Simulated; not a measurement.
# ReCl2, a composed functional: a self-consistent calculation at fixed positions

Program: an electronic-structure code (development build), plane waves with its own PAW datasets. The cell is a known structure type with other elements put in, at an estimated volume. It was generated, and needn't be a real material.

## Input

Lengths are in Å, energies in eV and positions fractional. Keys for the starting density, mixing and convergence are left out.

```yaml
crystal:
  lattice:
    - [1.04272574, -3.47229135, 0.0]
    - [0.0, 1.89270667, -3.09221297]
    - [6.30274517, 0.0, 0.0]
  atoms:
    - { symbol: Re, position: [0.0, 0.0, 0.0] }
    - { symbol: Cl, position: [0.5, 0.75, 0.75] }
    - { symbol: Cl, position: [0.5, 0.25, 0.25] }
kpoints:
  mp_grid: { grid: [6, 6, 3], shift: [0.5, 0.0, 0.0] }
magnetization:
  spin_polarized: false
scf:
  occupations: { method: fermi_dirac }
  lower_state_search: "off"
hamiltonian:
  pseudopotentials: { kind: paw }
  xc: { exchange: r2scan, correlation: pbesol }
basis:
  ecutwfc: 500
```

## Result

- Free energy: -13066.0785 eV per cell, -4355.3595 eV per atom (its zero depends on the PAW datasets)
- Energy extrapolated to zero smearing: -13066.0136 eV per cell
- Valence electrons: 29
- k-points at the start of the run: 33
- Spin: not polarised

Electrons near each atom are the smooth valence density's integral over a sphere (radii in Å: Re 1.40, Cl 1.28). The spheres may overlap, only waves up to 11 Å⁻¹ are summed, and the values aren't ionic charges.

| Atom | Electrons |
|---|---|
| Re 1 | 13.31 |
| Cl 2 | 6.27 |
| Cl 3 | 6.27 |

Long-wave Fourier components of the smooth valence density, as its integral over the cell times exp(-iG·r), in electrons:

| h k l | d, Å | Re | Im |
|---|---|---|---|
| 0 0 1 | 5.945 | 12.6 | 0.00 |
| 0 1 0 | 3.092 | 8.49 | 0.00 |
| 1 -1 0 | 3.092 | 8.49 | 0.00 |
| 1 0 1 | 3.092 | 8.49 | 0.00 |
| 0 0 2 | 2.973 | 1.36 | 0.00 |
| 0 1 1 | 2.962 | 1.33 | 0.00 |
| 1 0 0 | 2.962 | 1.33 | 0.00 |
| 1 -1 1 | 2.962 | 1.33 | 0.00 |
| 0 1 -1 | 2.567 | 12.1 | 0.00 |
| 1 0 2 | 2.567 | 12.1 | 0.00 |
| 1 -1 -1 | 2.567 | 12.1 | 0.00 |
| 0 1 2 | 2.357 | 6.09 | 0.00 |
| 1 -1 2 | 2.357 | 6.09 | 0.00 |
| 1 0 -1 | 2.357 | 6.09 | 0.00 |

This state isn't known to be the ground state.
